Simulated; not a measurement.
# Li4Cl4O8, r2SCAN: a self-consistent calculation at fixed positions

Program: an electronic-structure code (development build), plane waves with its own PAW datasets. The cell is strained, with displaced atoms. It was generated, and needn't be a real material.

## Input

Lengths are in Å, energies in eV and positions fractional. Keys for the starting density, mixing and convergence are left out.

```yaml
crystal:
  lattice:
    - [4.715003, -0.004127, 0.022986]
    - [-0.004127, 4.752161, 0.011563]
    - [0.050127, 0.025216, 10.392198]
  atoms:
    - { symbol: Li, position: [0.243802, 0.779565, 0.256727] }
    - { symbol: Li, position: [0.737737, 0.244189, 0.746005] }
    - { symbol: Li, position: [0.763019, 0.23033, 0.251712] }
    - { symbol: Li, position: [0.22888, 0.759186, 0.75154] }
    - { symbol: Cl, position: [0.704605, 0.727739, 0.063267] }
    - { symbol: Cl, position: [0.75345, 0.76281, 0.578397] }
    - { symbol: Cl, position: [0.210994, 0.230773, 0.428504] }
    - { symbol: Cl, position: [0.244351, 0.276392, 0.927935] }
    - { symbol: O, position: [0.581502, 0.526126, 0.156904] }
    - { symbol: O, position: [0.963667, 0.557747, 0.668691] }
    - { symbol: O, position: [0.956341, 0.938026, 0.167486] }
    - { symbol: O, position: [0.550571, 0.941055, 0.657516] }
    - { symbol: O, position: [0.063709, 0.448376, 0.348113] }
    - { symbol: O, position: [0.45572, 0.475996, 0.836223] }
    - { symbol: O, position: [0.458674, 0.095793, 0.350803] }
    - { symbol: O, position: [0.044329, 0.059219, 0.842731] }
kpoints:
  mp_grid: { grid: [4, 4, 2], shift: [0.0, 0.0, 0.5] }
magnetization:
  spin_polarized: false
scf:
  occupations: { method: fermi_dirac, width: 0.0445 }
  lower_state_search: "off"
hamiltonian:
  pseudopotentials: { kind: paw }
  xc: r2scan
basis:
  ecutwfc: 500
```

## Result

- Free energy: -9693.4301 eV per cell, -605.8394 eV per atom (its zero depends on the PAW datasets)
- Energy extrapolated to zero smearing: -9693.4301 eV per cell
- Valence electrons: 88
- k-points at the start of the run: 16
- Spin: not polarised

Electrons near each atom are the smooth valence density's integral over a sphere (radii in Å: Li 1.40, Cl 1.28, O 0.95). The spheres may overlap, only waves up to 11 Å⁻¹ are summed, and the values aren't ionic charges.

| Atom | Electrons |
|---|---|
| Li 1 | 3.42 |
| Li 2 | 3.57 |
| Li 3 | 3.84 |
| Li 4 | 3.99 |
| Cl 5 | 7.07 |
| Cl 6 | 7.25 |
| Cl 7 | 7.70 |
| Cl 8 | 6.82 |
| O 9 | 5.92 |
| O 10 | 5.70 |
| O 11 | 5.55 |
| O 12 | 5.89 |
| O 13 | 5.91 |
| O 14 | 5.68 |
| O 15 | 5.85 |
| O 16 | 5.69 |

Long-wave Fourier components of the smooth valence density, as its integral over the cell times exp(-iG·r), in electrons:

| h k l | d, Å | Re | Im |
|---|---|---|---|
| 0 0 1 | 10.392 | -0.50 | 1.01 |
| 0 0 2 | 5.196 | -14.4 | 1.08 |
| 0 1 0 | 4.752 | -0.85 | -0.74 |
| 1 0 0 | 4.715 | 1.03 | 0.51 |
| 0 1 1 | 4.330 | -5.23 | 0.35 |
| 0 1 -1 | 4.314 | 0.21 | 1.65 |
| 1 0 1 | 4.309 | -1.25 | 0.69 |
| 1 0 -1 | 4.278 | -1.84 | 1.27 |
| 0 1 2 | 3.515 | 23.3 | -0.73 |
| 1 0 2 | 3.509 | 21.5 | 0.86 |
| 0 1 -2 | 3.498 | -23.5 | -0.03 |
| 1 0 -2 | 3.475 | -24.4 | -2.17 |
| 0 0 3 | 3.464 | 1.06 | -1.67 |
| 1 -1 0 | 3.350 | 11.1 | 0.16 |

This state isn't known to be the ground state.
